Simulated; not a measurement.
# Zn2Al4O8, r2SCAN: a self-consistent calculation at fixed positions

Program: an electronic-structure code (development build), plane waves with its own PAW datasets. The cell matches entry 9006213 of the Crystallography Open Database, at 0.982 times its volume per atom.

## Input

Lengths are in Å, energies in eV and positions fractional. Keys for the starting density, mixing and convergence are left out.

```yaml
crystal:
  lattice:
    - [0.0, 4.0189628, 4.0189628]
    - [4.0189628, 0.0, 4.0189628]
    - [4.0189628, 4.0189628, 0.0]
  atoms:
    - { symbol: Zn, position: [0.125, 0.125, 0.125] }
    - { symbol: Zn, position: [0.875, 0.875, 0.875] }
    - { symbol: Al, position: [0.5, 0.5, 0.5] }
    - { symbol: Al, position: [0.0, 0.5, 0.5] }
    - { symbol: Al, position: [0.5, 0.5, 0.0] }
    - { symbol: Al, position: [0.5, 0.0, 0.5] }
    - { symbol: O, position: [0.264, 0.264, 0.264] }
    - { symbol: O, position: [0.292, 0.736, 0.736] }
    - { symbol: O, position: [0.264, 0.264, 0.708] }
    - { symbol: O, position: [0.736, 0.292, 0.736] }
    - { symbol: O, position: [0.708, 0.264, 0.264] }
    - { symbol: O, position: [0.736, 0.736, 0.736] }
    - { symbol: O, position: [0.264, 0.708, 0.264] }
    - { symbol: O, position: [0.736, 0.736, 0.292] }
kpoints:
  mp_grid: { grid: [4, 4, 4], shift: [0.0, 0.0, 0.0] }
magnetization:
  spin_polarized: false
scf:
  occupations: { method: fermi_dirac }
  lower_state_search: "off"
hamiltonian:
  pseudopotentials: { kind: paw }
  xc: r2scan
total_charge: 2
basis:
  ecutwfc: 500
```

## Result

- Free energy: -13395.5343 eV per cell, -956.8239 eV per atom (its zero depends on the PAW datasets)
- Energy extrapolated to zero smearing: -13395.4064 eV per cell
- Valence electrons: 82
- k-points at the start of the run: 8
- Spin: not polarised

Electrons near each atom are the smooth valence density's integral over a sphere (radii in Å: Zn 1.40, Al 1.40, O 0.95). The spheres may overlap, only waves up to 11 Å⁻¹ are summed, and the values aren't ionic charges.

| Atom | Electrons |
|---|---|
| Zn 1 | 11.75 |
| Zn 2 | 11.75 |
| Al 3 | 3.78 |
| Al 4 | 3.78 |
| Al 5 | 3.78 |
| Al 6 | 3.78 |
| O 7 | 5.81 |
| O 8 | 5.81 |
| O 9 | 5.81 |
| O 10 | 5.81 |
| O 11 | 5.81 |
| O 12 | 5.81 |
| O 13 | 5.81 |
| O 14 | 5.81 |

Long-wave Fourier components of the smooth valence density, as its integral over the cell times exp(-iG·r), in electrons:

| h k l | d, Å | Re | Im |
|---|---|---|---|
| 0 0 1 | 4.641 | 5.69 | 0.00 |
| 0 1 0 | 4.641 | 5.69 | 0.00 |
| 1 0 0 | 4.641 | 5.69 | 0.00 |
| 1 1 1 | 4.641 | -5.69 | 0.00 |
| 0 1 -1 | 2.842 | 17.3 | 0.00 |
| 1 0 -1 | 2.842 | 17.3 | 0.00 |
| 1 1 2 | 2.842 | -17.3 | 0.00 |
| 1 2 1 | 2.842 | -17.3 | 0.00 |
| 1 -1 0 | 2.842 | 17.3 | 0.00 |
| 2 1 1 | 2.842 | -17.3 | 0.00 |
| 0 1 2 | 2.424 | -9.26 | 0.00 |
| 0 2 1 | 2.424 | -9.26 | 0.00 |
| 1 0 2 | 2.424 | -9.26 | 0.00 |
| 1 2 2 | 2.424 | -9.26 | 0.00 |

This state isn't known to be the ground state.
